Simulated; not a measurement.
# FeF4, a composed functional: a self-consistent calculation at fixed positions

Program: an electronic-structure code (development build), plane waves with its own PAW datasets. The system is an isolated atom, molecule or cluster in a periodic box.

## Input

Lengths are in Å, energies in eV and positions fractional. Keys for the starting density, mixing and convergence are left out.

```yaml
crystal:
  lattice:
    - [12.689622, 0.0, 0.0]
    - [0.0, 12.689622, 0.0]
    - [0.0, 0.0, 12.689622]
  atoms:
    - { symbol: Fe, position: [0.5, 0.5, 0.5], spin: 4 }
    - { symbol: F, position: [0.648070488, 0.5, 0.5] }
    - { symbol: F, position: [0.5, 0.648070488, 0.5] }
    - { symbol: F, position: [0.351929512, 0.5, 0.5] }
    - { symbol: F, position: [0.5, 0.351929512, 0.5] }
kpoints:
  mp_grid: { grid: [1, 1, 1], shift: [0, 0, 0] }
magnetization:
  spin_polarized: true
scf:
  occupations: { method: fermi_dirac }
hamiltonian:
  pseudopotentials: { kind: paw }
  xc:
    exchange: pbe
    correlation: pbe
    exx: { coeff: 0.239, omega: 0.17 }
basis:
  ecutwfc: 420
```

## Result

- Free energy: -7708.1362 eV per cell, -1541.6272 eV per atom (its zero depends on the PAW datasets)
- Energy extrapolated to zero smearing: -7708.1362 eV per cell
- Valence electrons: 44
- k-points at the start of the run: 1
- Spin: collinear
- Total spin moment of the cell: about 4.0 μB

Electrons near each atom are the smooth valence density's integral over a sphere (radii in Å: Fe 1.40, F 0.96). The spheres may overlap, only waves up to 11 Å⁻¹ are summed, and the values aren't ionic charges. The spin moments are the program's own, from other spheres that don't overlap.

| Atom | Electrons | Spin moment, μB |
|---|---|---|
| Fe 1 | 15.66 | 3.46 |
| F 2 | 6.61 | 0.04 |
| F 3 | 6.61 | 0.04 |
| F 4 | 6.61 | 0.04 |
| F 5 | 6.61 | 0.04 |

Long-wave Fourier components of the smooth valence density, as its integral over the cell times exp(-iG·r), in electrons:

| h k l | d, Å | Re | Im |
|---|---|---|---|
| 0 0 1 | 12.690 | -43.2 | 0.00 |
| 0 1 0 | 12.690 | -37.4 | 0.00 |
| 1 0 0 | 12.690 | -37.4 | 0.00 |
| 0 1 1 | 8.973 | 36.8 | 0.00 |
| 0 1 -1 | 8.973 | 36.8 | 0.00 |
| 1 0 1 | 8.973 | 36.8 | 0.00 |
| 1 0 -1 | 8.973 | 36.8 | 0.00 |
| 1 1 0 | 8.973 | 31.1 | 0.00 |
| 1 -1 0 | 8.973 | 31.1 | 0.00 |
| 1 1 1 | 7.326 | -30.6 | 0.00 |
| 1 1 -1 | 7.326 | -30.6 | 0.00 |
| 1 -1 1 | 7.326 | -30.6 | 0.00 |
| 1 -1 -1 | 7.326 | -30.6 | 0.00 |
| 0 0 2 | 6.345 | 41.1 | 0.00 |

This state isn't known to be the ground state.
